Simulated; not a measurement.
# Ag8Te4, PBE: a self-consistent calculation at fixed positions

Program: an electronic-structure code (development build), plane waves with its own PAW datasets. The cell is strained, with displaced atoms. It was generated, and needn't be a real material.

## Input

Lengths are in Å, energies in eV and positions fractional. Keys for the starting density, mixing and convergence are left out.

```yaml
crystal:
  lattice:
    - [8.29748, 0.074261, 0.124262]
    - [0.041124, 4.533868, -0.030879]
    - [3.363047, -0.02253, 7.665628]
  atoms:
    - { symbol: Ag, position: [0.695541, 0.189871, 0.325109] }
    - { symbol: Ag, position: [0.902111, 0.654736, 0.110123] }
    - { symbol: Ag, position: [0.304758, 0.770701, 0.663411] }
    - { symbol: Ag, position: [0.148621, 0.399968, 0.896042] }
    - { symbol: Ag, position: [0.399619, 0.759168, 0.999727] }
    - { symbol: Ag, position: [0.163616, 0.313971, 0.505094] }
    - { symbol: Ag, position: [0.694802, 0.181783, 0.992996] }
    - { symbol: Ag, position: [0.810804, 0.609974, 0.502355] }
    - { symbol: Te, position: [0.039421, 0.11851, 0.220511] }
    - { symbol: Te, position: [0.468705, 0.662787, 0.289416] }
    - { symbol: Te, position: [0.996315, 0.926362, 0.790783] }
    - { symbol: Te, position: [0.556703, 0.310832, 0.746615] }
kpoints:
  mp_grid: { grid: [3, 4, 3], shift: [0.0, 0.0, 0.0] }
magnetization:
  spin_polarized: false
scf:
  occupations: { method: gaussian, width: 0.2283 }
  lower_state_search: "off"
hamiltonian:
  pseudopotentials: { kind: paw }
  xc: pbe
basis:
  ecutwfc: 420
```

## Result

- Free energy: -88642.1980 eV per cell, -7386.8498 eV per atom (its zero depends on the PAW datasets)
- Energy extrapolated to zero smearing: -88642.1876 eV per cell
- Valence electrons: 216
- k-points at the start of the run: 19
- Spin: not polarised

Electrons near each atom are the smooth valence density's integral over a sphere (radii in Å: Ag 1.40, Te 1.40). The spheres may overlap, only waves up to 11 Å⁻¹ are summed, and the values aren't ionic charges.

| Atom | Electrons |
|---|---|
| Ag 1 | 18.08 |
| Ag 2 | 18.24 |
| Ag 3 | 18.22 |
| Ag 4 | 18.29 |
| Ag 5 | 17.97 |
| Ag 6 | 17.92 |
| Ag 7 | 18.04 |
| Ag 8 | 17.95 |
| Te 9 | 14.14 |
| Te 10 | 14.08 |
| Te 11 | 14.31 |
| Te 12 | 14.11 |

Long-wave Fourier components of the smooth valence density, as the integral over the cell of the density times exp(-iG·r), in electrons:

| h k l | d, Å | Re | Im |
|---|---|---|---|
| 0 0 1 | 7.614 | 13.0 | 0.70 |
| 1 0 0 | 7.547 | 9.22 | 2.47 |
| 1 0 1 | 7.011 | 31.0 | 0.40 |
| 0 1 0 | 4.533 | -15.5 | -2.13 |
| 1 0 -1 | 4.505 | -29.7 | 4.12 |
| 1 0 2 | 4.166 | 1.02 | -4.22 |
| 2 0 1 | 4.133 | 32.6 | -2.09 |
| 1 1 0 | 3.924 | 19.1 | -2.78 |
| 0 1 -1 | 3.919 | 13.8 | 6.51 |
| 0 1 1 | 3.871 | 7.04 | 2.28 |
| 1 -1 0 | 3.849 | -15.4 | 13.9 |
| 1 1 1 | 3.820 | -2.15 | 20.1 |
| 0 0 2 | 3.807 | 8.00 | 4.91 |
| 1 -1 1 | 3.793 | -8.48 | 7.43 |

This state isn't known to be the ground state.
